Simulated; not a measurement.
# Lu3Mg3Pt3, r2SCAN: a self-consistent calculation at fixed positions

Program: an electronic-structure code (development build), plane waves with its own PAW datasets. The cell is a known structure type with other elements put in, then strained and with its atoms displaced. It was generated, and needn't be a real material.

## Input

Lengths are in Å, energies in eV and positions fractional. Keys for the starting density, mixing and convergence are left out.

```yaml
crystal:
  lattice:
    - [7.270956, 0.069138, 0.052522]
    - [-3.575603, 6.349223, 0.018392]
    - [0.028809, 0.028282, 3.989876]
  atoms:
    - { symbol: Lu, position: [0.599347, 0.000629, 0.017344] }
    - { symbol: Lu, position: [0.419679, 0.423184, 0.022353] }
    - { symbol: Lu, position: [0.993768, 0.590769, 0.985393] }
    - { symbol: Mg, position: [0.24559, 0.0071, 0.494163] }
    - { symbol: Mg, position: [0.763009, 0.769908, 0.510869] }
    - { symbol: Mg, position: [0.004125, 0.249343, 0.519642] }
    - { symbol: Pt, position: [0.991674, 0.001755, 0.009164] }
    - { symbol: Pt, position: [0.661719, 0.338889, 0.506255] }
    - { symbol: Pt, position: [0.340229, 0.662291, 0.506708] }
kpoints:
  mp_grid: { grid: [3, 3, 5], shift: [0.0, 0.0, 0.0] }
magnetization:
  spin_polarized: false
scf:
  occupations: { method: fermi_dirac, width: 0.0166 }
  lower_state_search: "off"
hamiltonian:
  pseudopotentials: { kind: paw }
  xc: r2scan
basis:
  ecutwfc: 500
```

## Result

- Free energy: -87629.4747 eV per cell, -9736.6083 eV per atom (its zero depends on the PAW datasets)
- Energy extrapolated to zero smearing: -87629.4719 eV per cell
- Valence electrons: 159
- k-points at the start of the run: 23
- Spin: not polarised

Electrons near each atom are the smooth valence density's integral over a sphere (radii in Å: Lu 1.40, Mg 1.40, Pt 1.40). The spheres may overlap, only waves up to 11 Å⁻¹ are summed, and the values aren't ionic charges.

| Atom | Electrons |
|---|---|
| Lu 1 | 22.82 |
| Lu 2 | 22.85 |
| Lu 3 | 22.79 |
| Mg 4 | 9.10 |
| Mg 5 | 9.23 |
| Mg 6 | 9.17 |
| Pt 7 | 17.18 |
| Pt 8 | 17.07 |
| Pt 9 | 17.07 |

Long-wave Fourier components of the smooth valence density, as its integral over the cell times exp(-iG·r), in electrons:

| h k l | d, Å | Re | Im |
|---|---|---|---|
| 0 1 0 | 6.383 | -7.08 | 1.04 |
| 1 0 0 | 6.368 | -6.53 | 3.86 |
| 1 -1 0 | 6.267 | -2.40 | 2.17 |
| 0 0 1 | 3.989 | 21.4 | -1.55 |
| 1 1 0 | 3.703 | 9.36 | 23.2 |
| 1 -2 0 | 3.643 | 7.37 | 22.9 |
| 2 -1 0 | 3.635 | 5.68 | -23.0 |
| 1 0 1 | 3.411 | 3.51 | 8.66 |
| 0 1 1 | 3.404 | 1.53 | -1.04 |
| 1 -1 1 | 3.374 | 3.80 | -1.91 |
| 0 1 -1 | 3.362 | 4.89 | 4.06 |
| 1 -1 -1 | 3.357 | 1.84 | 3.90 |
| 1 0 -1 | 3.352 | 5.03 | -1.90 |
| 0 2 0 | 3.191 | 29.4 | -0.74 |

This state isn't known to be the ground state.
